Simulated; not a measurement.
# CH4, a composed functional: a self-consistent calculation at fixed positions

Program: an electronic-structure code (development build), plane waves with its own PAW datasets. The system is an isolated atom, molecule or cluster in a periodic box.

## Input

Lengths are in Å, energies in eV and positions fractional. Keys for the starting density, mixing and convergence are left out.

```yaml
crystal:
  lattice:
    - [9.071336, 0.0, 0.0]
    - [0.0, 9.204583, 0.0]
    - [0.0, 0.0, 8.556314]
  atoms:
    - { symbol: C, position: [0.493911295, 0.496576478, 0.518100918] }
    - { symbol: H, position: [0.508331879, 0.3984508, 0.442641259] }
    - { symbol: H, position: [0.404303538, 0.498553217, 0.568870964] }
    - { symbol: H, position: [0.595696462, 0.505480728, 0.571360579] }
    - { symbol: H, position: [0.479608969, 0.6015492, 0.428639421] }
kpoints:
  mp_grid: { grid: [1, 1, 1], shift: [0.0, 0.0, 0.0] }
magnetization:
  spin_polarized: false
scf:
  occupations: { method: cold, width: 0.1621 }
  lower_state_search: "off"
hamiltonian:
  pseudopotentials: { kind: paw }
  xc: { exchange: { rpw86: 0.34, pbe: 0.66 }, correlation: pbe }
basis:
  ecutwfc: 420
```

## Result

- Free energy: -316.1280 eV per cell, -63.2256 eV per atom (its zero depends on the PAW datasets)
- Energy extrapolated to zero smearing: -316.1280 eV per cell
- Valence electrons: 8
- k-points at the start of the run: 1
- Spin: not polarised

Electrons near each atom are the smooth valence density's integral over a sphere (radii in Å: C 1.06, H 0.66). The spheres may overlap, only waves up to 11 Å⁻¹ are summed, and the values aren't ionic charges.

| Atom | Electrons |
|---|---|
| C 1 | 4.68 |
| H 2 | 0.84 |
| H 3 | 1.12 |
| H 4 | 0.94 |
| H 5 | 0.72 |

Long-wave Fourier components of the smooth valence density, as its integral over the cell times exp(-iG·r), in electrons:

| h k l | d, Å | Re | Im |
|---|---|---|---|
| 0 1 0 | 9.205 | -7.23 | -0.05 |
| 1 0 0 | 9.071 | -7.26 | -0.22 |
| 0 0 1 | 8.556 | -7.17 | 0.48 |
| 1 1 0 | 6.461 | 6.61 | 0.25 |
| 1 -1 0 | 6.461 | 6.50 | 0.14 |
| 0 1 1 | 6.267 | 6.54 | -0.51 |
| 0 1 -1 | 6.267 | 6.45 | 0.65 |
| 1 0 1 | 6.224 | 6.51 | -0.15 |
| 1 0 -1 | 6.224 | 6.56 | 0.55 |
| 1 1 1 | 5.156 | -5.98 | 0.15 |
| 1 1 -1 | 5.156 | -5.93 | -0.66 |
| 1 -1 1 | 5.156 | -5.80 | 0.38 |
| 1 -1 -1 | 5.156 | -5.92 | -0.60 |
| 0 2 0 | 4.602 | 5.38 | 0.10 |

This state isn't known to be the ground state.
